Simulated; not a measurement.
# NaBiCs2Cl6, r2SCAN: a self-consistent calculation at fixed positions

Program: an electronic-structure code (development build), plane waves with its own PAW datasets. The cell matches entry 4002957 of the Crystallography Open Database, at 1.011 times its volume per atom.

## Input

Lengths are in Å, energies in eV and positions fractional. Keys for the starting density, mixing and convergence are left out.

```yaml
crystal:
  lattice:
    - [0.0, 5.44123, 5.44123]
    - [5.44123, 0.0, 5.44123]
    - [5.44123, 5.44123, 0.0]
  atoms:
    - { symbol: Na, position: [0.0, 0.0, 0.0] }
    - { symbol: Bi, position: [0.5, 0.5, 0.5] }
    - { symbol: Cs, position: [0.25, 0.25, 0.25] }
    - { symbol: Cs, position: [0.75, 0.75, 0.75] }
    - { symbol: Cl, position: [0.7477, 0.2523, 0.2523] }
    - { symbol: Cl, position: [0.2523, 0.7477, 0.2523] }
    - { symbol: Cl, position: [0.2523, 0.7477, 0.7477] }
    - { symbol: Cl, position: [0.7477, 0.2523, 0.7477] }
    - { symbol: Cl, position: [0.2523, 0.2523, 0.7477] }
    - { symbol: Cl, position: [0.7477, 0.7477, 0.2523] }
kpoints:
  mp_grid: { grid: [3, 3, 3], shift: [0.0, 0.0, 0.0] }
magnetization:
  spin_polarized: false
scf:
  occupations: { method: fermi_dirac }
  lower_state_search: "off"
hamiltonian:
  pseudopotentials: { kind: paw }
  xc: r2scan
basis:
  ecutwfc: 500
```

## Result

- Free energy: -31791.3730 eV per cell, -3179.1373 eV per atom (its zero depends on the PAW datasets)
- Energy extrapolated to zero smearing: -31791.3730 eV per cell
- Valence electrons: 84
- k-points at the start of the run: 4
- Spin: not polarised

Electrons near each atom are the smooth valence density's integral over a sphere (radii in Å: Na 1.40, Bi 1.40, Cs 1.40, Cl 1.28). The spheres may overlap, only waves up to 11 Å⁻¹ are summed, and the values aren't ionic charges.

| Atom | Electrons |
|---|---|
| Na 1 | 8.28 |
| Bi 2 | 12.54 |
| Cs 3 | 6.67 |
| Cs 4 | 6.67 |
| Cl 5 | 6.23 |
| Cl 6 | 6.23 |
| Cl 7 | 6.23 |
| Cl 8 | 6.23 |
| Cl 9 | 6.23 |
| Cl 10 | 6.23 |

Long-wave Fourier components of the smooth valence density, as its integral over the cell times exp(-iG·r), in electrons:

| h k l | d, Å | Re | Im |
|---|---|---|---|
| 0 0 1 | 6.283 | -4.80 | 0.00 |
| 0 1 0 | 6.283 | -4.80 | 0.00 |
| 1 0 0 | 6.283 | -4.80 | 0.00 |
| 1 1 1 | 6.283 | -4.80 | 0.00 |
| 0 1 1 | 5.441 | 18.9 | 0.00 |
| 1 0 1 | 5.441 | 18.9 | 0.00 |
| 1 1 0 | 5.441 | 18.9 | 0.00 |
| 0 1 -1 | 3.848 | 16.3 | 0.00 |
| 1 0 -1 | 3.848 | 16.3 | 0.00 |
| 1 1 2 | 3.848 | 16.3 | 0.00 |
| 1 2 1 | 3.848 | 16.3 | 0.00 |
| 1 -1 0 | 3.848 | 16.3 | 0.00 |
| 2 1 1 | 3.848 | 16.3 | 0.00 |
| 0 1 2 | 3.281 | -1.52 | 0.00 |

This state isn't known to be the ground state.
